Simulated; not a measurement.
# Si2Pd2Dy, PBE: a self-consistent calculation at fixed positions

Program: an electronic-structure code (development build), plane waves with its own PAW datasets. The cell is a known structure type with other elements put in, then strained and with its atoms displaced. It was generated, and needn't be a real material.

## Input

Lengths are in Å, energies in eV and positions fractional. Keys for the starting density, mixing and convergence are left out.

```yaml
crystal:
  lattice:
    - [0.057578, 4.202079, 0.0195]
    - [4.117617, 0.057578, -0.03078]
    - [2.122878, 2.107477, -4.700697]
  atoms:
    - { symbol: Si, position: [0.392618, 0.387996, 0.242142] }
    - { symbol: Si, position: [0.649224, 0.640182, 0.734463] }
    - { symbol: Pd, position: [0.74504, 0.235941, 0.487896] }
    - { symbol: Pd, position: [0.272373, 0.764036, 0.500147] }
    - { symbol: Dy, position: [0.983134, 0.029368, 0.009945] }
kpoints:
  mp_grid: { grid: [5, 5, 4], shift: [0.0, 0.5, 0.0] }
magnetization:
  spin_polarized: false
scf:
  occupations: { method: cold, width: 0.2151 }
  lower_state_search: "off"
hamiltonian:
  pseudopotentials: { kind: paw }
  xc: pbe
basis:
  ecutwfc: 420
```

## Result

- Free energy: -25822.4887 eV per cell, -5164.4977 eV per atom (its zero depends on the PAW datasets)
- Energy extrapolated to zero smearing: -25822.4195 eV per cell
- Valence electrons: 64
- k-points at the start of the run: 51
- Spin: not polarised

Electrons near each atom are the smooth valence density's integral over a sphere (radii in Å: Si 1.40, Pd 1.40, Dy 1.40). The spheres may overlap, only waves up to 11 Å⁻¹ are summed, and the values aren't ionic charges.

| Atom | Electrons |
|---|---|
| Si 1 | 3.90 |
| Si 2 | 3.96 |
| Pd 3 | 17.77 |
| Pd 4 | 17.75 |
| Dy 5 | 17.93 |

Long-wave Fourier components of the smooth valence density, as its integral over the cell times exp(-iG·r), in electrons:

| h k l | d, Å | Re | Im |
|---|---|---|---|
| 0 0 1 | 4.694 | -13.8 | -2.14 |
| 1 0 0 | 3.848 | 9.73 | 2.05 |
| 1 0 1 | 3.821 | 15.5 | 0.75 |
| 0 1 1 | 3.791 | 8.19 | -3.70 |
| 0 1 0 | 3.749 | 14.2 | -2.46 |
| 1 1 1 | 2.982 | -8.08 | -1.72 |
| 1 -1 0 | 2.900 | -8.89 | 4.70 |
| 1 1 2 | 2.522 | 30.0 | -1.81 |
| 1 0 -1 | 2.522 | 12.6 | 1.59 |
| 1 1 0 | 2.512 | 30.3 | -1.90 |
| 0 1 2 | 2.510 | 14.5 | -3.06 |
| 1 0 2 | 2.498 | 8.50 | -0.26 |
| 1 -1 -1 | 2.487 | 29.6 | 1.94 |
| 0 1 -1 | 2.473 | 10.5 | -1.40 |

This state isn't known to be the ground state.
